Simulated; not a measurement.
# Cr2Sb4, r2SCAN +U: a self-consistent calculation at fixed positions

Program: an electronic-structure code (development build), plane waves with its own PAW datasets. The cell is strained, with displaced atoms. It was generated, and needn't be a real material.

## Input

Lengths are in Å, energies in eV and positions fractional. Keys for the starting density, mixing and convergence are left out.

```yaml
crystal:
  lattice:
    - [5.896084, 0.061626, -0.021368]
    - [0.070278, 6.6302, 0.039617]
    - [-0.011598, 0.018855, 3.204397]
  atoms:
    - { symbol: Cr, position: [0.970279, 0.988591, 0.985078], spin: 3.0 }
    - { symbol: Cr, position: [0.490359, 0.539538, 0.462007], spin: 3.0 }
    - { symbol: Sb, position: [0.161681, 0.41054, 0.965008] }
    - { symbol: Sb, position: [0.823081, 0.589037, 0.084681] }
    - { symbol: Sb, position: [0.730458, 0.120616, 0.429657] }
    - { symbol: Sb, position: [0.287565, 0.902786, 0.460631] }
kpoints:
  mp_grid: { grid: [3, 3, 6], shift: [0.5, 0.5, 0.5] }
magnetization:
  spin_polarized: true
scf:
  occupations: { method: gaussian, width: 0.1605 }
hamiltonian:
  pseudopotentials: { kind: paw }
  xc: r2scan
  hubbard:
    projectors: all-electron-ortho-atomic
    sites: [{ species: Cr, l: d, u: 7.6, j: 0.81 }]
basis:
  ecutwfc: 500
```

## Result

- Free energy: -32750.6872 eV per cell, -5458.4479 eV per atom (its zero depends on the PAW datasets)
- Energy extrapolated to zero smearing: -32750.6708 eV per cell
- Valence electrons: 88
- k-points at the start of the run: 27
- Spin: collinear
- Total spin moment of the cell: about 7.2 μB

Electrons near each atom are the smooth valence density's integral over a sphere (radii in Å: Cr 1.40, Sb 1.40). The spheres may overlap, only waves up to 11 Å⁻¹ are summed, and the values aren't ionic charges. The spin moments are the program's own, from other spheres that don't overlap.

| Atom | Electrons | Spin moment, μB |
|---|---|---|
| Cr 1 | 13.97 | 3.37 |
| Cr 2 | 13.50 | 3.66 |
| Sb 3 | 13.47 | -0.12 |
| Sb 4 | 13.59 | -0.11 |
| Sb 5 | 13.47 | -0.09 |
| Sb 6 | 13.31 | -0.15 |

Long-wave Fourier components of the smooth valence density, as the integral over the cell of the density times exp(-iG·r), in electrons:

| h k l | d, Å | Re | Im |
|---|---|---|---|
| 0 1 0 | 6.629 | -1.53 | 2.52 |
| 1 0 0 | 5.895 | 7.61 | 2.41 |
| 1 1 0 | 4.452 | 13.3 | -1.64 |
| 1 -1 0 | 4.360 | 6.18 | 4.55 |
| 0 2 0 | 3.314 | 30.9 | -3.91 |
| 0 0 1 | 3.204 | -0.06 | -10.5 |
| 2 0 0 | 2.947 | -7.55 | 5.52 |
| 1 2 0 | 2.916 | 33.5 | 4.58 |
| 0 1 1 | 2.898 | -5.54 | -0.85 |
| 0 1 -1 | 2.871 | -10.4 | -2.26 |
| 1 -2 0 | 2.863 | -25.4 | -6.42 |
| 1 0 -1 | 2.824 | 21.4 | -0.84 |
| 1 0 1 | 2.806 | 34.7 | 5.09 |
| 2 1 0 | 2.715 | -16.0 | 7.82 |

This state isn't known to be the ground state.
